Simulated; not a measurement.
# Ge3Ho, a composed functional: a self-consistent calculation at fixed positions

Program: an electronic-structure code (development build), plane waves with its own PAW datasets. The cell is a known structure type with other elements put in, then strained and with its atoms displaced. It was generated, and needn't be a real material.

## Input

Lengths are in Å, energies in eV and positions fractional. Keys for the starting density, mixing and convergence are left out.

```yaml
crystal:
  lattice:
    - [4.338912, 0.010939, -0.011331]
    - [0.010939, 4.246262, 0.003635]
    - [-0.011331, 0.003635, 4.230035]
  atoms:
    - { symbol: Ge, position: [0.998571, 0.494453, 0.43956] }
    - { symbol: Ge, position: [0.513662, 0.970357, 0.473152] }
    - { symbol: Ge, position: [0.481403, 0.452941, 0.955596] }
    - { symbol: Ho, position: [0.929625, 0.965288, 0.979467] }
kpoints:
  mp_grid: { grid: [4, 4, 4], shift: [0.5, 0.5, 0.0] }
magnetization:
  spin_polarized: false
scf:
  occupations: { method: fermi_dirac, width: 0.1251 }
  lower_state_search: standard
hamiltonian:
  pseudopotentials: { kind: paw }
  xc: { exchange: r2scan, correlation: pbesol }
basis:
  ecutwfc: 500
```

## Result

- Free energy: -24264.9893 eV per cell, -6066.2473 eV per atom (its zero depends on the PAW datasets)
- Energy extrapolated to zero smearing: -24264.7683 eV per cell
- Valence electrons: 63
- k-points at the start of the run: 32
- Spin: not polarised

Electrons near each atom are the smooth valence density's integral over a sphere (radii in Å: Ge 1.40, Ho 1.40). The spheres may overlap, only waves up to 11 Å⁻¹ are summed, and the values aren't ionic charges.

| Atom | Electrons |
|---|---|
| Ge 1 | 12.89 |
| Ge 2 | 12.90 |
| Ge 3 | 12.88 |
| Ho 4 | 19.05 |

Long-wave Fourier components of the smooth valence density, as its integral over the cell times exp(-iG·r), in electrons:

| h k l | d, Å | Re | Im |
|---|---|---|---|
| 1 0 0 | 4.339 | 3.63 | 6.90 |
| 0 1 0 | 4.246 | 4.98 | 1.96 |
| 0 0 1 | 4.230 | 5.45 | -0.90 |
| 1 1 0 | 3.042 | 0.20 | 10.9 |
| 1 0 -1 | 3.037 | 3.63 | 6.91 |
| 1 -1 0 | 3.027 | 3.68 | 4.20 |
| 1 0 1 | 3.021 | 3.09 | 0.72 |
| 0 1 1 | 2.999 | 4.33 | -0.15 |
| 0 1 -1 | 2.994 | 3.15 | -2.38 |
| 1 1 -1 | 2.473 | 35.1 | 3.64 |
| 1 -1 -1 | 2.467 | 34.8 | -9.67 |
| 1 1 1 | 2.467 | 30.7 | 19.5 |
| 1 -1 1 | 2.456 | 35.7 | 6.91 |
| 2 0 0 | 2.169 | 29.4 | 8.50 |

This state isn't known to be the ground state.
